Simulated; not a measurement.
# H4P2O8Cs2, r2SCAN: a self-consistent calculation at fixed positions

Program: an electronic-structure code (development build), plane waves with its own PAW datasets. The cell is disordered. It was generated, and needn't be a real material.

## Input

Lengths are in Å, energies in eV and positions fractional. Keys for the starting density, mixing and convergence are left out.

```yaml
crystal:
  lattice:
    - [6.207172, 0.624924, -0.454628]
    - [0.694232, 6.672406, 0.518084]
    - [-0.124889, -0.865217, 6.362664]
  atoms:
    - { symbol: H, position: [0.701276, 0.525748, 0.427123] }
    - { symbol: H, position: [0.914826, 0.120188, 0.884295] }
    - { symbol: P, position: [0.618674, 0.118405, 0.478346] }
    - { symbol: P, position: [0.245237, 0.257638, 0.577173] }
    - { symbol: H, position: [0.390675, 0.168104, 0.854429] }
    - { symbol: H, position: [0.854144, 0.29186, 0.15642] }
    - { symbol: O, position: [0.054378, 0.606628, 0.834154] }
    - { symbol: O, position: [0.154086, 0.233748, 0.971785] }
    - { symbol: O, position: [0.908865, 0.234551, 0.623918] }
    - { symbol: O, position: [0.407352, 0.295133, 0.191089] }
    - { symbol: Cs, position: [0.568231, 0.557195, 0.85536] }
    - { symbol: Cs, position: [0.080035, 0.879125, 0.253637] }
    - { symbol: O, position: [0.611982, 0.784323, 0.438747] }
    - { symbol: O, position: [0.866761, 0.81136, 0.661801] }
    - { symbol: O, position: [0.974559, 0.508598, 0.481019] }
    - { symbol: O, position: [0.134178, 0.023608, 0.748715] }
kpoints:
  mp_grid: { grid: [3, 3, 3], shift: [0.0, 0.5, 0.5] }
magnetization:
  spin_polarized: false
scf:
  occupations: { method: fermi_dirac }
  lower_state_search: "off"
hamiltonian:
  pseudopotentials: { kind: paw }
  xc: r2scan
basis:
  ecutwfc: 500
```

## Result

- Free energy: -17466.6680 eV per cell, -1091.6668 eV per atom (its zero depends on the PAW datasets)
- Energy extrapolated to zero smearing: -17466.4823 eV per cell
- Valence electrons: 80
- k-points at the start of the run: 14
- Spin: not polarised

Electrons near each atom are the smooth valence density's integral over a sphere (radii in Å: H 0.66, P 1.39, O 0.95, Cs 1.40). The spheres may overlap, only waves up to 11 Å⁻¹ are summed, and the values aren't ionic charges.

| Atom | Electrons |
|---|---|
| H 1 | 0.39 |
| H 2 | 0.37 |
| P 3 | 3.88 |
| P 4 | 4.00 |
| H 5 | 0.46 |
| H 6 | 0.44 |
| O 7 | 5.24 |
| O 8 | 5.22 |
| O 9 | 5.36 |
| O 10 | 5.27 |
| Cs 11 | 6.69 |
| Cs 12 | 6.69 |
| O 13 | 5.33 |
| O 14 | 5.21 |
| O 15 | 5.28 |
| O 16 | 5.30 |

Long-wave Fourier components of the smooth valence density, as its integral over the cell times exp(-iG·r), in electrons:

| h k l | d, Å | Re | Im |
|---|---|---|---|
| 0 1 0 | 6.593 | -0.59 | -4.23 |
| 0 0 1 | 6.382 | -9.60 | 12.0 |
| 1 0 0 | 6.106 | 14.7 | -2.36 |
| 1 1 0 | 4.979 | -7.59 | -2.00 |
| 0 1 -1 | 4.679 | -2.80 | -2.87 |
| 1 0 -1 | 4.638 | -0.81 | -23.2 |
| 0 1 1 | 4.497 | -4.45 | -6.66 |
| 1 0 1 | 4.216 | -4.92 | -1.27 |
| 1 1 -1 | 4.148 | 0.18 | 0.18 |
| 1 -1 0 | 4.106 | 13.3 | -4.77 |
| 1 1 1 | 3.736 | 12.3 | 0.74 |
| 1 -1 -1 | 3.516 | 9.58 | -7.01 |
| 1 -1 1 | 3.393 | 4.48 | -1.73 |
| 0 2 0 | 3.296 | -9.64 | -1.93 |

This state isn't known to be the ground state.
